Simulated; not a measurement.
# Ba2Ti2O6, r2SCAN +U: a self-consistent calculation at fixed positions

Program: an electronic-structure code (development build), plane waves with its own PAW datasets. The cell matches entry 9015236 of the Crystallography Open Database, at 1.042 times its volume per atom.

## Input

Lengths are in Å, energies in eV and positions fractional. Keys for the starting density, mixing and convergence are left out.

```yaml
crystal:
  lattice:
    - [4.07012683, 0.01109071, 4.0589753]
    - [0.01112112, 4.05898543, 0.0]
    - [4.04788459, -0.01109071, -4.0589753]
  atoms:
    - { symbol: Ba, position: [0.0, 0.0, 0.0] }
    - { symbol: Ba, position: [0.5, 0.0, 0.5] }
    - { symbol: Ti, position: [0.4853, 0.4853, 0.0] }
    - { symbol: Ti, position: [0.9853, 0.4853, 0.5] }
    - { symbol: O, position: [0.26365, 0.5088, 0.24515] }
    - { symbol: O, position: [0.76365, 0.5088, 0.74515] }
    - { symbol: O, position: [0.26365, 0.5088, 0.75485] }
    - { symbol: O, position: [0.76365, 0.5088, 0.25485] }
    - { symbol: O, position: [0.0088, 0.0185, 0.5] }
    - { symbol: O, position: [0.5088, 0.0185, 0.0] }
kpoints:
  mp_grid: { grid: [3, 5, 3], shift: [0.5, 0.0, 0.0] }
magnetization:
  spin_polarized: false
scf:
  occupations: { method: fermi_dirac }
hamiltonian:
  pseudopotentials: { kind: paw }
  xc: r2scan
  hubbard: { projectors: atomic, sites: [{ species: Ti, l: d, u_eff: 3.13 }] }
basis:
  ecutwfc: 500
```

## Result

- Free energy: -20360.5695 eV per cell, -2036.0570 eV per atom (its zero depends on the PAW datasets)
- Energy extrapolated to zero smearing: -20360.5695 eV per cell
- Valence electrons: 80
- k-points at the start of the run: 16
- Spin: not polarised

Electrons near each atom are the smooth valence density's integral over a sphere (radii in Å: Ba 1.40, Ti 1.40, O 0.95). The spheres may overlap, only waves up to 11 Å⁻¹ are summed, and the values aren't ionic charges.

| Atom | Electrons |
|---|---|
| Ba 1 | 7.41 |
| Ba 2 | 7.41 |
| Ti 3 | 11.62 |
| Ti 4 | 11.62 |
| O 5 | 5.74 |
| O 6 | 5.74 |
| O 7 | 5.74 |
| O 8 | 5.74 |
| O 9 | 5.74 |
| O 10 | 5.74 |

Eigenvalues of the Hubbard occupation matrices (for one spin):

- Ti 3 3d: 0.28 0.29 0.29 0.46 0.46
- Ti 4 3d: 0.28 0.29 0.29 0.46 0.46

Long-wave Fourier components of the smooth valence density, as its integral over the cell times exp(-iG·r), in electrons:

| h k l | d, Å | Re | Im |
|---|---|---|---|
| 1 0 1 | 4.059 | -17.0 | -1.69 |
| 1 0 -1 | 4.059 | -17.0 | -1.69 |
| 0 1 0 | 4.059 | -17.0 | -1.70 |
| 2 0 0 | 2.874 | 11.1 | 4.68 |
| 1 1 1 | 2.874 | 11.1 | 4.68 |
| 1 1 -1 | 2.874 | 11.1 | 4.68 |
| 0 0 2 | 2.866 | 11.1 | 0.00 |
| 1 -1 1 | 2.866 | 11.1 | 0.00 |
| 1 -1 -1 | 2.866 | 11.1 | 0.00 |
| 2 1 0 | 2.350 | 14.5 | -8.30 |
| 0 1 2 | 2.341 | 14.5 | -2.78 |
| 0 1 -2 | 2.341 | 14.5 | -2.78 |
| 2 -1 0 | 2.341 | 14.5 | -2.78 |
| 2 0 2 | 2.030 | 30.0 | -1.09 |

This state isn't known to be the ground state.
